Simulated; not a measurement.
# PdCs2Cl6, a composed functional: a self-consistent calculation at fixed positions

Program: an electronic-structure code (development build), plane waves with its own PAW datasets. The cell is a known structure type with other elements put in, at an estimated volume. It was generated, and needn't be a real material.

## Input

Lengths are in Å, energies in eV and positions fractional. Keys for the starting density, mixing and convergence are left out.

```yaml
crystal:
  lattice:
    - [0.0, 4.950366, 4.950366]
    - [4.950366, 0.0, 4.950366]
    - [4.950366, 4.950366, 0.0]
  atoms:
    - { symbol: Pd, position: [0.0, 0.0, 0.0] }
    - { symbol: Cs, position: [0.25, 0.25, 0.25] }
    - { symbol: Cs, position: [0.75, 0.75, 0.75] }
    - { symbol: Cl, position: [0.76, 0.24, 0.24] }
    - { symbol: Cl, position: [0.24, 0.76, 0.24] }
    - { symbol: Cl, position: [0.24, 0.76, 0.76] }
    - { symbol: Cl, position: [0.76, 0.24, 0.76] }
    - { symbol: Cl, position: [0.24, 0.24, 0.76] }
    - { symbol: Cl, position: [0.76, 0.76, 0.24] }
kpoints:
  mp_grid: { grid: [3, 3, 3], shift: [0.0, 0.0, 0.0] }
magnetization:
  spin_polarized: false
scf:
  occupations: { method: fermi_dirac, width: 0.012 }
  lower_state_search: "off"
hamiltonian:
  pseudopotentials: { kind: paw }
  xc: { exchange: { rpw86: 0.43, pbe: 0.57 }, correlation: pbe }
basis:
  ecutwfc: 420
```

## Result

- Free energy: -24908.4965 eV per cell, -2767.6107 eV per atom (its zero depends on the PAW datasets)
- Energy extrapolated to zero smearing: -24908.4965 eV per cell
- Valence electrons: 78
- k-points at the start of the run: 4
- Spin: not polarised

Electrons near each atom are the smooth valence density's integral over a sphere (radii in Å: Pd 1.40, Cs 1.40, Cl 1.28). The spheres may overlap, only waves up to 11 Å⁻¹ are summed, and the values aren't ionic charges.

| Atom | Electrons |
|---|---|
| Pd 1 | 17.31 |
| Cs 2 | 6.70 |
| Cs 3 | 6.70 |
| Cl 4 | 6.18 |
| Cl 5 | 6.18 |
| Cl 6 | 6.18 |
| Cl 7 | 6.18 |
| Cl 8 | 6.18 |
| Cl 9 | 6.18 |

Long-wave Fourier components of the smooth valence density, as its integral over the cell times exp(-iG·r), in electrons:

| h k l | d, Å | Re | Im |
|---|---|---|---|
| 0 1 0 | 5.716 | 17.8 | 0.00 |
| 1 0 0 | 5.716 | 17.8 | 0.00 |
| 1 1 1 | 5.716 | 17.8 | 0.00 |
| 0 0 1 | 5.716 | 17.8 | 0.00 |
| 0 1 1 | 4.950 | 14.2 | 0.00 |
| 1 0 1 | 4.950 | 14.2 | 0.00 |
| 1 1 0 | 4.950 | 14.2 | 0.00 |
| 0 1 -1 | 3.500 | 12.1 | 0.00 |
| 1 0 -1 | 3.500 | 12.1 | 0.00 |
| 1 2 1 | 3.500 | 12.1 | 0.00 |
| 1 -1 0 | 3.500 | 12.1 | 0.00 |
| 2 1 1 | 3.500 | 12.1 | 0.00 |
| 1 1 2 | 3.500 | 12.1 | 0.00 |
| 2 2 1 | 2.985 | 11.0 | 0.00 |

This state isn't known to be the ground state.
